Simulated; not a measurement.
# Ir2P4, PBE with spin-orbit coupling: a self-consistent calculation at fixed positions

Program: an electronic-structure code (development build), plane waves with its own PAW datasets. The cell is a known structure type with other elements put in, at an estimated volume. It was generated, and needn't be a real material.

## Input

Lengths are in Å, energies in eV and positions fractional. Keys for the starting density, mixing and convergence are left out.

```yaml
crystal:
  lattice:
    - [5.154629, 0.0, 0.0]
    - [0.0, 5.887599, 0.0]
    - [0.0, 0.0, 2.854932]
  atoms:
    - { symbol: Ir, position: [0.0, 0.0, 0.0], spin: 1, spin_axis: [0.0, 0.0, 1.0] }
    - { symbol: Ir, position: [0.5, 0.5, 0.5], spin: 1, spin_axis: [0.0, 0.0, 1.0] }
    - { symbol: P, position: [0.17067, 0.36607, 0.0] }
    - { symbol: P, position: [0.82933, 0.63393, 0.0] }
    - { symbol: P, position: [0.67067, 0.13393, 0.5] }
    - { symbol: P, position: [0.32933, 0.86607, 0.5] }
kpoints:
  mp_grid: { grid: [4, 3, 6], shift: [0.5, 0.5, 0.0] }
magnetization:
  noncollinear: true
  spin_orbit: true
scf:
  occupations: { method: fermi_dirac, width: 0.1045 }
hamiltonian:
  pseudopotentials: { kind: paw_fr }
  xc: pbe
basis:
  ecutwfc: 420
```

## Result

- Free energy: -26959.6823 eV per cell, -4493.2804 eV per atom (its zero depends on the PAW datasets)
- Energy extrapolated to zero smearing: -26959.6370 eV per cell
- Valence electrons: 54
- k-points at the start of the run: 16
- Spin: spinor wavefunctions, with every site's spin moment under 0.01 μB

Electrons near each atom are the smooth valence density's integral over a sphere (radii in Å: Ir 1.40, P 1.39). The spheres may overlap, only waves up to 11 Å⁻¹ are summed, and the values aren't ionic charges.

| Atom | Electrons |
|---|---|
| Ir 1 | 16.58 |
| Ir 2 | 16.58 |
| P 3 | 5.03 |
| P 4 | 5.03 |
| P 5 | 5.03 |
| P 6 | 5.03 |

Long-wave Fourier components of the smooth valence density, as the integral over the cell of the density times exp(-iG·r), in electrons:

| h k l | d, Å | Re | Im |
|---|---|---|---|
| 1 1 0 | 3.878 | 21.0 | 0.00 |
| 1 -1 0 | 3.878 | 21.0 | 0.00 |
| 0 2 0 | 2.944 | 18.8 | 0.00 |
| 2 0 0 | 2.577 | 14.2 | 0.00 |
| 0 1 1 | 2.569 | 13.6 | 0.00 |
| 0 1 -1 | 2.569 | 13.6 | 0.00 |
| 1 2 0 | 2.556 | 3.88 | 0.00 |
| 1 -2 0 | 2.556 | -3.88 | 0.00 |
| 1 0 1 | 2.498 | 18.2 | 0.00 |
| 1 0 -1 | 2.498 | 18.2 | 0.00 |
| 2 1 0 | 2.361 | -2.17 | 0.00 |
| 2 -1 0 | 2.361 | 2.17 | 0.00 |
| 1 1 1 | 2.299 | -1.97 | 0.00 |
| 1 1 -1 | 2.299 | -1.97 | 0.00 |

This state isn't known to be the ground state.
